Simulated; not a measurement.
# LiZnP, a composed functional: a self-consistent calculation at fixed positions

Program: an electronic-structure code (development build), plane waves with its own PAW datasets. The cell is strained, with displaced atoms. It was generated, and needn't be a real material.

## Input

Lengths are in Å, energies in eV and positions fractional. Keys for the starting density, mixing and convergence are left out.

```yaml
crystal:
  lattice:
    - [0.056978, 2.862301, 2.893088]
    - [2.943638, 0.065559, 2.884507]
    - [2.99323, 2.903313, 0.015966]
  atoms:
    - { symbol: Li, position: [0.749311, 0.864701, 0.653249] }
    - { symbol: Zn, position: [0.172458, 0.295299, 0.236579] }
    - { symbol: P, position: [0.980351, 0.905183, 0.044806] }
kpoints:
  mp_grid: { grid: [5, 6, 5], shift: [0.0, 0.0, 0.5] }
magnetization:
  spin_polarized: false
scf:
  occupations: { method: fermi_dirac }
  lower_state_search: "off"
hamiltonian:
  pseudopotentials: { kind: paw }
  xc: { exchange: { slater: 0.9, rpbe: 0.1 }, correlation: pbe }
basis:
  ecutwfc: 420
```

## Result

- Free energy: -4139.6574 eV per cell, -1379.8858 eV per atom (its zero depends on the PAW datasets)
- Energy extrapolated to zero smearing: -4139.6554 eV per cell
- Valence electrons: 20
- k-points at the start of the run: 76
- Spin: not polarised

Electrons near each atom are the smooth valence density's integral over a sphere (radii in Å: Li 1.40, Zn 1.40, P 1.39). The spheres may overlap, only waves up to 11 Å⁻¹ are summed, and the values aren't ionic charges.

| Atom | Electrons |
|---|---|
| Li 1 | 3.17 |
| Zn 2 | 11.53 |
| P 3 | 4.78 |

Long-wave Fourier components of the smooth valence density, as the integral over the cell of the density times exp(-iG·r), in electrons:

| h k l | d, Å | Re | Im |
|---|---|---|---|
| 1 1 1 | 3.390 | -0.69 | 7.58 |
| 0 0 1 | 3.364 | 1.75 | -7.90 |
| 1 0 0 | 3.302 | 6.27 | -5.55 |
| 0 1 0 | 3.288 | 0.60 | -5.70 |
| 0 1 1 | 2.938 | -8.31 | 2.41 |
| 1 1 0 | 2.881 | -8.17 | 0.67 |
| 1 0 1 | 2.849 | -6.75 | -5.72 |
| 1 1 2 | 2.084 | 7.78 | 3.14 |
| 1 2 1 | 2.059 | 7.65 | -0.85 |
| 1 0 -1 | 2.055 | 7.51 | 1.86 |
| 2 1 1 | 2.034 | 6.36 | 4.54 |
| 0 1 -1 | 2.017 | 6.43 | -3.56 |
| 1 -1 0 | 2.009 | 5.91 | 5.34 |
| 1 2 2 | 1.785 | 0.72 | -4.35 |

This state isn't known to be the ground state.
